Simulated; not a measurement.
# Rh4Eu2, PBE: a self-consistent calculation at fixed positions

Program: an electronic-structure code (development build), plane waves with its own PAW datasets. The cell is a known structure type with other elements put in, then strained and with its atoms displaced. It was generated, and needn't be a real material.

## Input

Lengths are in Å, energies in eV and positions fractional. Keys for the starting density, mixing and convergence are left out.

```yaml
crystal:
  lattice:
    - [0.022867, 3.768383, 3.715766]
    - [3.792574, -0.004999, 3.743632]
    - [3.762011, 3.765686, 0.025564]
  atoms:
    - { symbol: Rh, position: [0.609776, 0.612774, 0.653163] }
    - { symbol: Rh, position: [0.142665, 0.62867, 0.597503] }
    - { symbol: Rh, position: [0.636867, 0.600748, 0.116025] }
    - { symbol: Rh, position: [0.62766, 0.091665, 0.64966] }
    - { symbol: Eu, position: [0.998416, 0.998261, 5.6e-05] }
    - { symbol: Eu, position: [0.275146, 0.23978, 0.221787] }
kpoints:
  mp_grid: { grid: [4, 4, 4], shift: [0.0, 0.0, 0.5] }
magnetization:
  spin_polarized: false
scf:
  occupations: { method: fermi_dirac }
  lower_state_search: "off"
hamiltonian:
  pseudopotentials: { kind: paw }
  xc: pbe
basis:
  ecutwfc: 420
```

## Result

- Free energy: -43135.0380 eV per cell, -7189.1730 eV per atom (its zero depends on the PAW datasets)
- Energy extrapolated to zero smearing: -43134.2650 eV per cell
- Valence electrons: 102
- k-points at the start of the run: 32
- Spin: not polarised

Electrons near each atom are the smooth valence density's integral over a sphere (radii in Å: Rh 1.40, Eu 1.40). The spheres may overlap, only waves up to 11 Å⁻¹ are summed, and the values aren't ionic charges.

| Atom | Electrons |
|---|---|
| Rh 1 | 16.44 |
| Rh 2 | 16.40 |
| Rh 3 | 16.46 |
| Rh 4 | 16.42 |
| Eu 5 | 14.91 |
| Eu 6 | 14.92 |

Long-wave Fourier components of the smooth valence density, as its integral over the cell times exp(-iG·r), in electrons:

| h k l | d, Å | Re | Im |
|---|---|---|---|
| 0 1 0 | 4.355 | -5.81 | 6.81 |
| 1 1 1 | 4.348 | -5.46 | -8.30 |
| 1 0 0 | 4.312 | -9.61 | 5.72 |
| 0 0 1 | 4.308 | -1.90 | 8.40 |
| 1 0 1 | 3.769 | -3.72 | 0.09 |
| 0 1 1 | 3.766 | -2.34 | -2.73 |
| 1 1 0 | 3.717 | 2.45 | 1.20 |
| 1 -1 0 | 2.667 | 16.8 | -0.86 |
| 1 2 1 | 2.664 | 16.8 | 1.32 |
| 1 1 2 | 2.661 | 16.7 | 3.18 |
| 0 1 -1 | 2.647 | 17.0 | -4.66 |
| 2 1 1 | 2.646 | 16.8 | 0.21 |
| 1 0 -1 | 2.627 | 16.2 | 5.07 |
| 0 2 1 | 2.279 | 16.3 | 18.4 |

This state isn't known to be the ground state.
